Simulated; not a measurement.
# Li4O8W2, r2SCAN: a self-consistent calculation at fixed positions

Program: an electronic-structure code (development build), plane waves with its own PAW datasets. The cell matches entry 1527546 of the Crystallography Open Database, at 0.974 times its volume per atom.

## Input

Lengths are in Å, energies in eV and positions fractional. Keys for the starting density, mixing and convergence are left out.

```yaml
crystal:
  lattice:
    - [4.834324, 2.951253, 0.0]
    - [4.834324, -2.951253, 0.0]
    - [0.050113, 0.0, -4.95055]
  atoms:
    - { symbol: Li, position: [0.652, 0.946, 0.754] }
    - { symbol: Li, position: [0.054, 0.348, 0.746] }
    - { symbol: Li, position: [0.348, 0.054, 0.246] }
    - { symbol: Li, position: [0.946, 0.652, 0.254] }
    - { symbol: O, position: [0.2683, 0.9843, 0.8779] }
    - { symbol: O, position: [0.0157, 0.7317, 0.6221] }
    - { symbol: O, position: [0.7317, 0.0157, 0.1221] }
    - { symbol: O, position: [0.9843, 0.2683, 0.3779] }
    - { symbol: W, position: [0.32837, 0.67163, 0.75] }
    - { symbol: W, position: [0.67163, 0.32837, 0.25] }
    - { symbol: O, position: [0.4929, 0.2925, 0.5585] }
    - { symbol: O, position: [0.7075, 0.5071, 0.9415] }
    - { symbol: O, position: [0.5071, 0.7075, 0.4415] }
    - { symbol: O, position: [0.2925, 0.4929, 0.0585] }
kpoints:
  mp_grid: { grid: [4, 4, 4], shift: [0.0, 0.0, 0.0] }
magnetization:
  spin_polarized: false
scf:
  occupations: { method: methfessel_paxton, width: 0.017 }
  lower_state_search: "off"
hamiltonian:
  pseudopotentials: { kind: paw }
  xc: r2scan
basis:
  ecutwfc: 500
```

## Result

- Free energy: -26176.7287 eV per cell, -1869.7663 eV per atom (its zero depends on the PAW datasets)
- Energy extrapolated to zero smearing: -26176.7287 eV per cell
- Valence electrons: 88
- k-points at the start of the run: 24
- Spin: not polarised

Electrons near each atom are the smooth valence density's integral over a sphere (radii in Å: Li 1.40, O 0.95, W 1.40). The spheres may overlap, only waves up to 11 Å⁻¹ are summed, and the values aren't ionic charges.

| Atom | Electrons |
|---|---|
| Li 1 | 3.39 |
| Li 2 | 3.39 |
| Li 3 | 3.39 |
| Li 4 | 3.39 |
| O 5 | 5.85 |
| O 6 | 5.85 |
| O 7 | 5.85 |
| O 8 | 5.85 |
| W 9 | 13.87 |
| W 10 | 13.87 |
| O 11 | 5.84 |
| O 12 | 5.84 |
| O 13 | 5.84 |
| O 14 | 5.84 |

Long-wave Fourier components of the smooth valence density, as the integral over the cell of the density times exp(-iG·r), in electrons:

| h k l | d, Å | Re | Im |
|---|---|---|---|
| 0 1 0 | 5.038 | -12.4 | 0.00 |
| 1 0 0 | 5.038 | -12.4 | 0.00 |
| 1 1 0 | 4.834 | 17.4 | 0.00 |
| 0 1 1 | 3.540 | -15.6 | 0.00 |
| 1 0 1 | 3.540 | 15.6 | 0.00 |
| 0 1 -1 | 3.522 | 18.1 | 0.00 |
| 1 0 -1 | 3.522 | -18.1 | 0.00 |
| 1 -1 0 | 2.951 | -8.16 | 0.00 |
| 1 2 0 | 2.829 | -11.5 | 0.00 |
| 2 1 0 | 2.829 | -11.5 | 0.00 |
| 1 -1 1 | 2.535 | 0.07 | 0.00 |
| 1 -1 -1 | 2.535 | -0.07 | 0.00 |
| 0 2 0 | 2.519 | -3.75 | 0.00 |
| 2 0 0 | 2.519 | -3.75 | 0.00 |

This state isn't known to be the ground state.
